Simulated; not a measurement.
# W4Hf2, PBEsol: a self-consistent calculation at fixed positions

Program: an electronic-structure code (development build), plane waves with its own PAW datasets. The cell is strained, with displaced atoms. It was generated, and needn't be a real material.

## Input

Lengths are in Å, energies in eV and positions fractional. Keys for the starting density, mixing and convergence are left out.

```yaml
crystal:
  lattice:
    - [-0.011098, 3.890632, 3.87572]
    - [3.872929, -0.010041, 3.874663]
    - [3.872523, 3.889168, -0.009635]
  atoms:
    - { symbol: W, position: [0.588805, 0.625757, 0.67647], spin: 1, spin_axis: [0.07693, 0.85664, 0.51015] }
    - { symbol: W, position: [0.094396, 0.636371, 0.655733], spin: 1, spin_axis: [0.58414, 0.05314, -0.80991] }
    - { symbol: W, position: [0.630319, 0.608435, 0.113372], spin: 1, spin_axis: [0.61012, -0.79212, 0.01732] }
    - { symbol: W, position: [0.635938, 0.121381, 0.599951], spin: 1, spin_axis: [0.53913, -0.61529, -0.57511] }
    - { symbol: Hf, position: [0.956094, 0.029388, 0.005086] }
    - { symbol: Hf, position: [0.234535, 0.237659, 0.240821] }
kpoints:
  mp_grid: { grid: [4, 4, 4], shift: [0.5, 0.5, 0.0] }
magnetization:
  noncollinear: true
  spin_orbit: false
scf:
  occupations: { method: fermi_dirac, width: 0.052 }
hamiltonian:
  pseudopotentials: { kind: paw }
  xc: pbesol
basis:
  ecutwfc: 420
```

## Result

- Free energy: -72221.4795 eV per cell, -12036.9133 eV per atom (its zero depends on the PAW datasets)
- Energy extrapolated to zero smearing: -72221.4652 eV per cell
- Valence electrons: 108
- k-points at the start of the run: 64
- Spin: spinor wavefunctions, with every site's spin moment under 0.01 μB

Electrons near each atom are the smooth valence density's integral over a sphere (radii in Å: W 1.40, Hf 1.40). The spheres may overlap, only waves up to 11 Å⁻¹ are summed, and the values aren't ionic charges.

| Atom | Electrons |
|---|---|
| W 1 | 12.59 |
| W 2 | 12.57 |
| W 3 | 12.66 |
| W 4 | 12.55 |
| Hf 5 | 23.87 |
| Hf 6 | 23.83 |

Long-wave Fourier components of the smooth valence density, as its integral over the cell times exp(-iG·r), in electrons:

| h k l | d, Å | Re | Im |
|---|---|---|---|
| 1 0 0 | 4.490 | 8.53 | -0.33 |
| 0 1 0 | 4.489 | 7.99 | -10.6 |
| 0 0 1 | 4.488 | 11.6 | -4.78 |
| 1 1 1 | 4.473 | 3.92 | 5.40 |
| 1 0 1 | 3.895 | -0.79 | 1.84 |
| 1 1 0 | 3.880 | 2.29 | -1.50 |
| 0 1 1 | 3.878 | -9.19 | -6.48 |
| 1 -1 0 | 2.752 | 31.0 | 7.04 |
| 0 1 -1 | 2.752 | 32.1 | 1.41 |
| 1 0 -1 | 2.747 | 31.2 | 5.79 |
| 2 1 1 | 2.746 | 30.9 | 10.0 |
| 1 1 2 | 2.744 | 32.1 | 6.38 |
| 1 2 1 | 2.739 | 31.4 | 3.44 |
| 1 -1 1 | 2.350 | 22.0 | -15.0 |

This state isn't known to be the ground state.
